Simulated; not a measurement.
# Pb2S4N4C3, r2SCAN: a self-consistent calculation at fixed positions

Program: an electronic-structure code (development build), plane waves with its own PAW datasets. The cell is a crystal's, with a point defect. It was generated, and needn't be a real material.

## Input

Lengths are in Å, energies in eV and positions fractional. Keys for the starting density, mixing and convergence are left out.

```yaml
crystal:
  lattice:
    - [4.669223, 3.233782, -0.064085]
    - [4.668788, -3.233142, 0.035902]
    - [0.403539, 0.125296, -8.084301]
  atoms:
    - { symbol: Pb, position: [0.878449, 0.111311, 0.757932] }
    - { symbol: Pb, position: [0.087695, 0.879925, 0.243232] }
    - { symbol: S, position: [0.774166, 0.660556, 0.671358] }
    - { symbol: S, position: [0.385358, 0.225664, 0.83657] }
    - { symbol: S, position: [0.236083, 0.36401, 0.331933] }
    - { symbol: S, position: [0.652824, 0.747945, 0.163341] }
    - { symbol: "N", position: [0.279684, 0.85262, 0.558739] }
    - { symbol: "N", position: [0.164363, 0.724576, 0.962632] }
    - { symbol: "N", position: [0.700609, 0.167959, 0.436268] }
    - { symbol: "N", position: [0.821713, 0.2886, 0.060206] }
    - { symbol: C, position: [0.478386, 0.777297, 0.603319] }
    - { symbol: C, position: [0.236638, 0.520887, 0.903176] }
    - { symbol: C, position: [0.771176, 0.51607, 0.086724] }
kpoints:
  mp_grid: { grid: [4, 4, 3], shift: [0.0, 0.5, 0.5] }
magnetization:
  spin_polarized: false
scf:
  occupations: { method: fermi_dirac }
  lower_state_search: "off"
hamiltonian:
  pseudopotentials: { kind: paw }
  xc: r2scan
basis:
  ecutwfc: 500
```

## Result

- Free energy: -29749.2479 eV per cell, -2288.4037 eV per atom (its zero depends on the PAW datasets)
- Energy extrapolated to zero smearing: -29749.1366 eV per cell
- Valence electrons: 84
- k-points at the start of the run: 24
- Spin: not polarised

Electrons near each atom are the smooth valence density's integral over a sphere (radii in Å: Pb 1.40, S 1.32, N 1.02, C 1.06). The spheres may overlap, only waves up to 11 Å⁻¹ are summed, and the values aren't ionic charges.

| Atom | Electrons |
|---|---|
| Pb 1 | 11.81 |
| Pb 2 | 11.78 |
| S 3 | 5.54 |
| S 4 | 5.61 |
| S 5 | 4.90 |
| S 6 | 6.20 |
| N 7 | 5.40 |
| N 8 | 5.32 |
| N 9 | 4.18 |
| N 10 | 5.17 |
| C 11 | 4.90 |
| C 12 | 4.72 |
| C 13 | 5.09 |

Long-wave Fourier components of the smooth valence density, as its integral over the cell times exp(-iG·r), in electrons:

| h k l | d, Å | Re | Im |
|---|---|---|---|
| 0 0 1 | 8.080 | 4.90 | 1.60 |
| 0 1 0 | 5.316 | 8.70 | 4.48 |
| 1 0 0 | 5.309 | 11.8 | 2.11 |
| 1 1 0 | 4.662 | 18.1 | 0.75 |
| 1 0 1 | 4.555 | 0.58 | -2.26 |
| 0 1 1 | 4.451 | -0.23 | 0.40 |
| 0 1 -1 | 4.432 | -15.3 | -3.41 |
| 1 0 -1 | 4.328 | 11.2 | 4.72 |
| 1 1 1 | 4.134 | 1.42 | 2.03 |
| 0 0 2 | 4.040 | -10.8 | -3.30 |
| 1 1 -1 | 3.949 | 1.47 | 2.37 |
| 1 0 2 | 3.305 | 0.79 | -1.18 |
| 1 -1 0 | 3.232 | -3.41 | 0.20 |
| 0 1 2 | 3.224 | 1.80 | 0.83 |

This state isn't known to be the ground state.
